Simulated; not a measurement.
# SnH2, PBE: a self-consistent calculation at fixed positions

Program: an electronic-structure code (development build), plane waves with its own PAW datasets. The cell is a known structure type with other elements put in, then strained and with its atoms displaced. It was generated, and needn't be a real material.

## Input

Lengths are in Å, energies in eV and positions fractional. Keys for the starting density, mixing and convergence are left out.

```yaml
crystal:
  lattice:
    - [-0.000865, 2.504476, 2.548247]
    - [2.595047, -0.030809, 2.578191]
    - [2.51343, 2.452803, 0.050809]
  atoms:
    - { symbol: Sn, position: [0.954974, 0.937662, 0.129329] }
    - { symbol: H, position: [0.234334, 0.243984, 0.308568] }
    - { symbol: H, position: [0.726874, 0.716973, 0.732948] }
kpoints:
  mp_grid: { grid: [6, 6, 6], shift: [0.5, 0.0, 0.5] }
magnetization:
  spin_polarized: false
scf:
  occupations: { method: fermi_dirac }
  lower_state_search: "off"
hamiltonian:
  pseudopotentials: { kind: paw }
  xc: pbe
basis:
  ecutwfc: 420
```

## Result

- Free energy: -6053.9382 eV per cell, -2017.9794 eV per atom (its zero depends on the PAW datasets)
- Energy extrapolated to zero smearing: -6053.9262 eV per cell
- Valence electrons: 16
- k-points at the start of the run: 108
- Spin: not polarised

Electrons near each atom are the smooth valence density's integral over a sphere (radii in Å: Sn 1.40, H 0.66). The spheres may overlap, only waves up to 11 Å⁻¹ are summed, and the values aren't ionic charges.

| Atom | Electrons |
|---|---|
| Sn 1 | 12.32 |
| H 2 | 0.64 |
| H 3 | 0.69 |

Long-wave Fourier components of the smooth valence density, as its integral over the cell times exp(-iG·r), in electrons:

| h k l | d, Å | Re | Im |
|---|---|---|---|
| 0 1 0 | 2.973 | 7.36 | 3.06 |
| 1 0 0 | 2.929 | 7.63 | 2.22 |
| 1 1 1 | 2.925 | 8.37 | -1.04 |
| 0 0 1 | 2.849 | 5.06 | -5.55 |
| 0 1 1 | 2.553 | 5.20 | -2.85 |
| 1 1 0 | 2.537 | 4.23 | 4.04 |
| 1 0 1 | 2.493 | 4.71 | -3.44 |
| 1 2 1 | 1.829 | 5.17 | 1.33 |
| 1 -1 0 | 1.814 | 5.30 | -0.49 |
| 2 1 1 | 1.786 | 5.10 | 0.81 |
| 1 0 -1 | 1.771 | 2.69 | 4.01 |
| 0 1 -1 | 1.770 | 2.27 | 4.21 |
| 1 1 2 | 1.755 | 3.10 | -3.49 |
| 0 2 1 | 1.562 | 3.76 | -0.12 |

This state isn't known to be the ground state.
